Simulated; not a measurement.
# Co2, PBE: a self-consistent calculation at fixed positions

Program: an electronic-structure code (development build), plane waves with its own PAW datasets. The system is an isolated atom, molecule or cluster in a periodic box.

## Input

Lengths are in Å, energies in eV and positions fractional. Keys for the starting density, mixing and convergence are left out.

```yaml
crystal:
  lattice:
    - [8.558523, 0.0, 0.0]
    - [0.0, 7.683469, 0.0]
    - [0.0, 0.0, 9.176838]
  atoms:
    - { symbol: Co, position: [0.769071, 0.247111, 0.529083] }
    - { symbol: Co, position: [0.851501, 0.260864, 0.248313] }
kpoints:
  mp_grid: { grid: [1, 1, 1], shift: [0.0, 0.0, 0.0] }
magnetization:
  spin_polarized: false
scf:
  occupations: { method: fermi_dirac }
  lower_state_search: "off"
hamiltonian:
  pseudopotentials: { kind: paw }
  xc: pbe
basis:
  ecutwfc: 420
```

## Result

- Free energy: -10242.0519 eV per cell, -5121.0259 eV per atom (its zero depends on the PAW datasets)
- Energy extrapolated to zero smearing: -10241.6529 eV per cell
- Valence electrons: 34
- k-points at the start of the run: 1
- Spin: not polarised

Electrons near each atom are the smooth valence density's integral over a sphere (radii in Å: Co 1.39). The spheres may overlap, only waves up to 11 Å⁻¹ are summed, and the values aren't ionic charges.

| Atom | Electrons |
|---|---|
| Co 1 | 15.82 |
| Co 2 | 15.83 |

Long-wave Fourier components of the smooth valence density, as its integral over the cell times exp(-iG·r), in electrons:

| h k l | d, Å | Re | Im |
|---|---|---|---|
| 0 0 1 | 9.177 | -16.1 | -13.5 |
| 1 0 0 | 8.559 | 11.6 | 29.1 |
| 0 1 0 | 7.684 | -0.80 | -32.0 |
| 1 0 1 | 6.259 | 8.02 | -24.2 |
| 1 0 -1 | 6.259 | -11.8 | -6.31 |
| 0 1 1 | 5.891 | -13.0 | 16.3 |
| 0 1 -1 | 5.891 | 12.5 | 14.1 |
| 1 1 0 | 5.718 | 27.0 | -11.5 |
| 1 -1 0 | 5.718 | -28.2 | 10.4 |
| 1 1 1 | 4.853 | -23.8 | -7.25 |
| 1 1 -1 | 4.853 | -5.17 | 10.2 |
| 1 -1 1 | 4.853 | 22.1 | 7.94 |
| 1 -1 -1 | 4.853 | 6.82 | -12.0 |
| 0 0 2 | 4.588 | -0.90 | -5.15 |

This state isn't known to be the ground state.
